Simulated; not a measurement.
# Pd4Th8, PBE: a self-consistent calculation at fixed positions

Program: an electronic-structure code (development build), plane waves with its own PAW datasets. The cell is strained, with displaced atoms. It was generated, and needn't be a real material.

## Input

Lengths are in Å, energies in eV and positions fractional. Keys for the starting density, mixing and convergence are left out.

```yaml
crystal:
  lattice:
    - [-0.093658, 7.480933, 5.580433]
    - [3.811875, -3.870042, 2.892498]
    - [3.497524, 3.666037, -2.7561]
  atoms:
    - { symbol: Pd, position: [0.119649, 0.104696, 0.862045] }
    - { symbol: Pd, position: [0.636771, 0.612682, 0.354045] }
    - { symbol: Pd, position: [0.377953, 0.356919, 0.623685] }
    - { symbol: Pd, position: [0.887723, 0.866738, 0.121464] }
    - { symbol: Th, position: [0.318701, 0.822027, 0.489974] }
    - { symbol: Th, position: [0.834715, 0.31887, 0.954233] }
    - { symbol: Th, position: [0.095549, 0.267529, 0.438698] }
    - { symbol: Th, position: [0.572905, 0.742545, 0.928847] }
    - { symbol: Th, position: [0.161357, 0.645856, 0.036854] }
    - { symbol: Th, position: [0.659368, 0.149816, 0.49425] }
    - { symbol: Th, position: [0.42138, 0.231783, 0.089766] }
    - { symbol: Th, position: [0.922664, 0.733414, 0.58321] }
kpoints:
  mp_grid: { grid: [2, 3, 3], shift: [0.5, 0.0, 0.5] }
magnetization:
  spin_polarized: false
scf:
  occupations: { method: fermi_dirac }
  lower_state_search: "off"
hamiltonian:
  pseudopotentials: { kind: paw }
  xc: pbe
basis:
  ecutwfc: 420
```

## Result

- Free energy: -133766.0895 eV per cell, -11147.1741 eV per atom (its zero depends on the PAW datasets)
- Energy extrapolated to zero smearing: -133765.8569 eV per cell
- Valence electrons: 168
- k-points at the start of the run: 9
- Spin: not polarised

Electrons near each atom are the smooth valence density's integral over a sphere (radii in Å: Pd 1.40, Th 1.40). The spheres may overlap, only waves up to 11 Å⁻¹ are summed, and the values aren't ionic charges.

| Atom | Electrons |
|---|---|
| Pd 1 | 17.47 |
| Pd 2 | 17.41 |
| Pd 3 | 17.46 |
| Pd 4 | 17.41 |
| Th 5 | 8.69 |
| Th 6 | 8.66 |
| Th 7 | 8.68 |
| Th 8 | 8.62 |
| Th 9 | 8.68 |
| Th 10 | 8.62 |
| Th 11 | 8.65 |
| Th 12 | 8.66 |

Long-wave Fourier components of the smooth valence density, as the integral over the cell of the density times exp(-iG·r), in electrons:

| h k l | d, Å | Re | Im |
|---|---|---|---|
| 1 0 0 | 8.952 | 2.15 | -1.43 |
| 0 1 0 | 5.858 | -0.05 | -0.15 |
| 0 0 1 | 5.505 | -0.18 | -0.57 |
| 1 -1 0 | 5.379 | 42.9 | -6.81 |
| 1 0 1 | 5.093 | 41.6 | 5.31 |
| 1 -1 1 | 4.580 | -0.07 | 1.67 |
| 1 1 0 | 4.532 | -0.42 | 1.90 |
| 0 1 -1 | 4.510 | -5.03 | 0.32 |
| 2 0 0 | 4.476 | 2.33 | -1.67 |
| 1 0 -1 | 4.369 | -0.15 | -0.44 |
| 2 -1 0 | 3.925 | 1.80 | 0.83 |
| 2 0 1 | 3.805 | 2.16 | 2.82 |
| 2 -1 1 | 3.750 | 35.8 | -4.29 |
| 0 1 1 | 3.649 | 35.8 | 7.13 |

This state isn't known to be the ground state.
